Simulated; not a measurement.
# F2, r2SCAN: a self-consistent calculation at fixed positions

Program: an electronic-structure code (development build), plane waves with its own PAW datasets. The system is an isolated atom, molecule or cluster in a periodic box.

## Input

Lengths are in Å, energies in eV and positions fractional. Keys for the starting density, mixing and convergence are left out.

```yaml
crystal:
  lattice:
    - [10.012681, 0.0, 0.0]
    - [0.0, 10.475339, 0.0]
    - [0.0, 0.0, 10.343259]
  atoms:
    - { symbol: F, position: [0.288189, 0.814845, 0.021906] }
    - { symbol: F, position: [0.337789, 0.863239, 0.094079] }
kpoints:
  mp_grid: { grid: [1, 1, 1], shift: [0.0, 0.0, 0.0] }
magnetization:
  spin_polarized: false
scf:
  occupations: { method: methfessel_paxton, width: 0.0245 }
  lower_state_search: "off"
hamiltonian:
  pseudopotentials: { kind: paw }
  xc: r2scan
basis:
  ecutwfc: 500
```

## Result

- Free energy: -1607.8197 eV per cell, -803.9099 eV per atom (its zero depends on the PAW datasets)
- Energy extrapolated to zero smearing: -1607.8197 eV per cell
- Valence electrons: 14
- k-points at the start of the run: 1
- Spin: not polarised

Electrons near each atom are the smooth valence density's integral over a sphere (radii in Å: F 0.96). The spheres may overlap, only waves up to 11 Å⁻¹ are summed, and the values aren't ionic charges.

| Atom | Electrons |
|---|---|
| F 1 | 8.11 |
| F 2 | 8.11 |

Long-wave Fourier components of the smooth valence density, as its integral over the cell times exp(-iG·r), in electrons:

| h k l | d, Å | Re | Im |
|---|---|---|---|
| 0 1 0 | 10.475 | 7.17 | 11.4 |
| 0 0 1 | 10.343 | 12.4 | -4.74 |
| 1 0 0 | 10.013 | -5.19 | -12.4 |
| 0 1 1 | 7.360 | 9.86 | 7.45 |
| 0 1 -1 | 7.360 | 2.58 | 13.0 |
| 1 1 0 | 7.238 | 7.31 | -10.3 |
| 1 -1 0 | 7.238 | -13.1 | -2.17 |
| 1 0 1 | 7.194 | -8.48 | -8.92 |
| 1 0 -1 | 7.194 | -0.42 | -13.3 |
| 1 1 1 | 5.930 | 2.76 | -10.8 |
| 1 1 -1 | 5.930 | 10.7 | -7.21 |
| 1 -1 1 | 5.930 | -12.4 | 2.52 |
| 1 -1 -1 | 5.930 | -10.9 | -6.38 |
| 0 2 0 | 5.238 | -5.29 | 10.9 |

This state isn't known to be the ground state.
